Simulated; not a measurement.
# ScF6Cr, PBE +U with spin-orbit coupling: a self-consistent calculation at fixed positions

Program: an electronic-structure code (development build), plane waves with its own PAW datasets. The cell is a known structure type with other elements put in, then strained and with its atoms displaced. It was generated, and needn't be a real material.

## Input

Lengths are in Å, energies in eV and positions fractional. Keys for the starting density, mixing and convergence are left out.

```yaml
crystal:
  lattice:
    - [3.446683, 2.046779, 2.246132]
    - [-3.430828, 1.983125, 2.278314]
    - [-0.047198, -4.031892, 2.26399]
  atoms:
    - { symbol: Sc, position: [0.508741, 0.504444, 0.496279] }
    - { symbol: F, position: [0.255229, 0.895831, 0.263655] }
    - { symbol: F, position: [0.259577, 0.257651, 0.8762] }
    - { symbol: F, position: [0.89348, 0.242979, 0.249828] }
    - { symbol: F, position: [0.752698, 0.105912, 0.759296] }
    - { symbol: F, position: [0.099061, 0.74491, 0.74789] }
    - { symbol: F, position: [0.758972, 0.732593, 0.085536] }
    - { symbol: Cr, position: [0.020884, 0.987481, 0.988305], spin: 3, spin_axis: [-0.01021, -0.87189, 0.48959] }
kpoints:
  mp_grid: { grid: [4, 4, 4], shift: [0.5, 0.0, 0.5] }
magnetization:
  noncollinear: true
  spin_orbit: true
scf:
  occupations: { method: fermi_dirac, width: 0.06 }
hamiltonian:
  pseudopotentials: { kind: paw_fr }
  xc: pbe
  hubbard:
    projectors: all-electron-ortho-atomic
    sites: [{ species: Cr, l: d, u: 3.23, j: 0.88 }]
basis:
  ecutwfc: 420
```

## Result

- Free energy: -10363.9683 eV per cell, -1295.4960 eV per atom (its zero depends on the PAW datasets)
- Energy extrapolated to zero smearing: -10363.9487 eV per cell
- Valence electrons: 67
- k-points at the start of the run: 64
- Spin: spinor wavefunctions
- Total spin moment of the cell: about (-0.4, -0.6, 2.9) μB

Electrons near each atom are the smooth valence density's integral over a sphere (radii in Å: Sc 1.40, F 0.96, Cr 1.40). The spheres may overlap, only waves up to 11 Å⁻¹ are summed, and the values aren't ionic charges. The spin moments are the program's own, under a smooth weight round each atom that overlaps its neighbours', so an atom can show some of a neighbour's spin and they needn't add up to the total.

| Atom | Electrons | Spin moment (x, y, z), μB |
|---|---|---|
| Sc 1 | 8.90 | -0.06, -0.08, 0.40 |
| F 2 | 6.84 | -0.04, -0.06, 0.30 |
| F 3 | 6.79 | -0.04, -0.05, 0.27 |
| F 4 | 6.76 | -0.03, -0.04, 0.20 |
| F 5 | 6.82 | -0.04, -0.05, 0.27 |
| F 6 | 6.91 | -0.05, -0.07, 0.38 |
| F 7 | 6.80 | -0.04, -0.05, 0.26 |
| Cr 8 | 18.16 | -0.28, -0.38, 2.04 |

Eigenvalues of the Hubbard occupation matrices (spin and orbital together):

- Cr 8 3d: 0.14 0.15 0.17 0.28 0.29 0.29 0.31 0.72 0.92 0.95

Long-wave Fourier components of the smooth valence density, as its integral over the cell times exp(-iG·r), in electrons:

| h k l | d, Å | Re | Im |
|---|---|---|---|
| 0 0 1 | 4.516 | 13.0 | 1.82 |
| 1 0 0 | 4.488 | 13.2 | -0.72 |
| 0 1 0 | 4.484 | 12.4 | 0.94 |
| 1 0 -1 | 3.506 | 14.1 | -0.81 |
| 0 1 -1 | 3.450 | 13.2 | 0.29 |
| 1 -1 0 | 3.438 | 13.9 | -3.01 |
| 0 1 1 | 2.968 | 16.7 | 1.28 |
| 1 1 0 | 2.959 | 17.5 | -0.51 |
| 1 0 1 | 2.936 | 17.4 | 0.92 |
| 1 -1 -1 | 2.762 | 11.1 | -3.42 |
| 1 1 -1 | 2.761 | 11.7 | 1.47 |
| 1 -1 1 | 2.710 | 10.9 | -0.23 |
| 1 1 1 | 2.263 | -19.3 | -0.01 |
| 0 0 2 | 2.258 | -3.51 | 3.05 |

This state isn't known to be the ground state.
